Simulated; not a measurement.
# F3KMn, r2SCAN with spin-orbit coupling: a self-consistent calculation at fixed positions

Program: an electronic-structure code (development build), plane waves with its own PAW datasets. The cell matches entry 2102562 of the Crystallography Open Database, at 1.012 times its volume per atom.

## Input

Lengths are in Å, energies in eV and positions fractional. Keys for the starting density, mixing and convergence are left out.

```yaml
crystal:
  lattice:
    - [4.205649, 0.0, 0.0]
    - [0.0, 4.205649, 0.0]
    - [0.0, 0.0, 4.205649]
  atoms:
    - { symbol: F, position: [0.5, 0.0, 0.0] }
    - { symbol: F, position: [0.0, 0.5, 0.0] }
    - { symbol: F, position: [0.0, 0.0, 0.5] }
    - { symbol: K, position: [0.5, 0.5, 0.5] }
    - { symbol: Mn, position: [0.0, 0.0, 0.0], spin: 4.5, spin_axis: [-0.07, 0.17855, -0.98144] }
kpoints:
  mp_grid: { grid: [4, 4, 4], shift: [0.5, 0.5, 0.5] }
magnetization:
  noncollinear: true
  spin_orbit: true
scf:
  occupations: { method: fermi_dirac }
hamiltonian:
  pseudopotentials: { kind: paw_fr }
  xc: r2scan
basis:
  ecutwfc: 500
```

## Result

- Free energy: -7880.2379 eV per cell, -1576.0476 eV per atom (its zero depends on the PAW datasets)
- Energy extrapolated to zero smearing: -7880.2379 eV per cell
- Valence electrons: 45
- k-points at the start of the run: 32
- Spin: spinor wavefunctions
- Total spin moment of the cell: about (-0.3, 0.9, -4.9) μB

Electrons near each atom are the smooth valence density's integral over a sphere (radii in Å: F 0.96, K 1.40, Mn 1.40). The spheres may overlap, only waves up to 11 Å⁻¹ are summed, and the values aren't ionic charges. The spin moments are the program's own, under a smooth weight round each atom that overlaps its neighbours', so an atom can show some of a neighbour's spin and they needn't add up to the total.

| Atom | Electrons | Spin moment (x, y, z), μB |
|---|---|---|
| F 1 | 6.75 | -0.02, 0.06, -0.30 |
| F 2 | 6.75 | -0.02, 0.06, -0.30 |
| F 3 | 6.75 | -0.02, 0.06, -0.30 |
| K 4 | 7.80 | 0.00, 0.00, 0.00 |
| Mn 5 | 14.18 | -0.30, 0.78, -4.27 |

Long-wave Fourier components of the smooth valence density, as its integral over the cell times exp(-iG·r), in electrons:

| h k l | d, Å | Re | Im |
|---|---|---|---|
| 0 0 1 | 4.206 | 11.9 | 0.00 |
| 0 1 0 | 4.206 | 11.9 | 0.00 |
| 1 0 0 | 4.206 | 11.9 | 0.00 |
| 0 1 1 | 2.974 | 9.76 | 0.00 |
| 0 1 -1 | 2.974 | 9.76 | 0.00 |
| 1 0 1 | 2.974 | 9.76 | 0.00 |
| 1 0 -1 | 2.974 | 9.76 | 0.00 |
| 1 1 0 | 2.974 | 9.76 | 0.00 |
| 1 -1 0 | 2.974 | 9.76 | 0.00 |
| 1 1 1 | 2.428 | -9.43 | 0.00 |
| 1 1 -1 | 2.428 | -9.43 | 0.00 |
| 1 -1 1 | 2.428 | -9.43 | 0.00 |
| 1 -1 -1 | 2.428 | -9.43 | 0.00 |
| 0 0 2 | 2.103 | 24.0 | 0.00 |

This state isn't known to be the ground state.
